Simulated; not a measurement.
# BSi2Ni6, PBE: a self-consistent calculation at fixed positions

Program: an electronic-structure code (development build), plane waves with its own PAW datasets. The cell is strained, with displaced atoms. It was generated, and needn't be a real material.

## Input

Lengths are in Å, energies in eV and positions fractional. Keys for the starting density, mixing and convergence are left out.

```yaml
crystal:
  lattice:
    - [5.987274, -0.079818, -0.11766]
    - [-3.062761, 5.159928, 0.087983]
    - [-0.055795, 0.015963, 2.880047]
  atoms:
    - { symbol: B, position: [0.997742, 0.981209, 0.476583] }
    - { symbol: Si, position: [0.265636, 0.630122, 0.974934] }
    - { symbol: Si, position: [0.682911, 0.343273, 0.974949] }
    - { symbol: Ni, position: [0.640111, 0.990006, 0.519877], spin: 2.0 }
    - { symbol: Ni, position: [0.429906, 0.388608, 0.469761], spin: 2.0 }
    - { symbol: Ni, position: [0.984427, 0.59387, 0.503751], spin: 2.0 }
    - { symbol: Ni, position: [0.266633, 0.995633, 0.024967], spin: 2.0 }
    - { symbol: Ni, position: [0.744899, 0.764894, 0.960863], spin: 2.0 }
    - { symbol: Ni, position: [0.022337, 0.235676, 0.017303], spin: 2.0 }
kpoints:
  mp_grid: { grid: [4, 4, 6], shift: [0.5, 0.5, 0.0] }
magnetization:
  spin_polarized: true
scf:
  occupations: { method: methfessel_paxton, width: 0.0295 }
hamiltonian:
  pseudopotentials: { kind: paw }
  xc: pbe
basis:
  ecutwfc: 420
```

## Result

- Free energy: -36467.8087 eV per cell, -4051.9787 eV per atom (its zero depends on the PAW datasets)
- Energy extrapolated to zero smearing: -36467.8086 eV per cell
- Valence electrons: 119
- k-points at the start of the run: 48
- Spin: collinear, with every site's spin moment under 0.01 μB

Electrons near each atom are the smooth valence density's integral over a sphere (radii in Å: B 1.15, Si 1.40, Ni 1.38). The spheres may overlap, only waves up to 11 Å⁻¹ are summed, and the values aren't ionic charges.

| Atom | Electrons |
|---|---|
| B 1 | 3.23 |
| Si 2 | 4.52 |
| Si 3 | 4.40 |
| Ni 4 | 18.24 |
| Ni 5 | 18.23 |
| Ni 6 | 18.66 |
| Ni 7 | 18.35 |
| Ni 8 | 18.59 |
| Ni 9 | 18.59 |

Long-wave Fourier components of the smooth valence density, as its integral over the cell times exp(-iG·r), in electrons:

| h k l | d, Å | Re | Im |
|---|---|---|---|
| 1 -1 0 | 5.226 | 10.5 | -0.08 |
| 0 1 0 | 5.118 | 8.53 | 0.02 |
| 1 0 0 | 5.106 | 5.94 | 4.79 |
| 1 -2 0 | 2.998 | -19.8 | 13.0 |
| 2 -1 0 | 2.991 | -33.6 | 4.54 |
| 1 1 0 | 2.931 | -27.6 | 3.05 |
| 0 0 1 | 2.878 | 0.33 | -0.69 |
| 2 -2 0 | 2.613 | -1.09 | 5.90 |
| 1 -1 -1 | 2.564 | 19.3 | 3.24 |
| 0 2 0 | 2.559 | 7.96 | 3.38 |
| 2 0 0 | 2.553 | 5.20 | -2.25 |
| 1 0 -1 | 2.538 | 23.2 | -7.53 |
| 0 1 1 | 2.520 | 14.0 | 1.07 |
| 0 1 -1 | 2.498 | 26.0 | -0.99 |

This state isn't known to be the ground state.
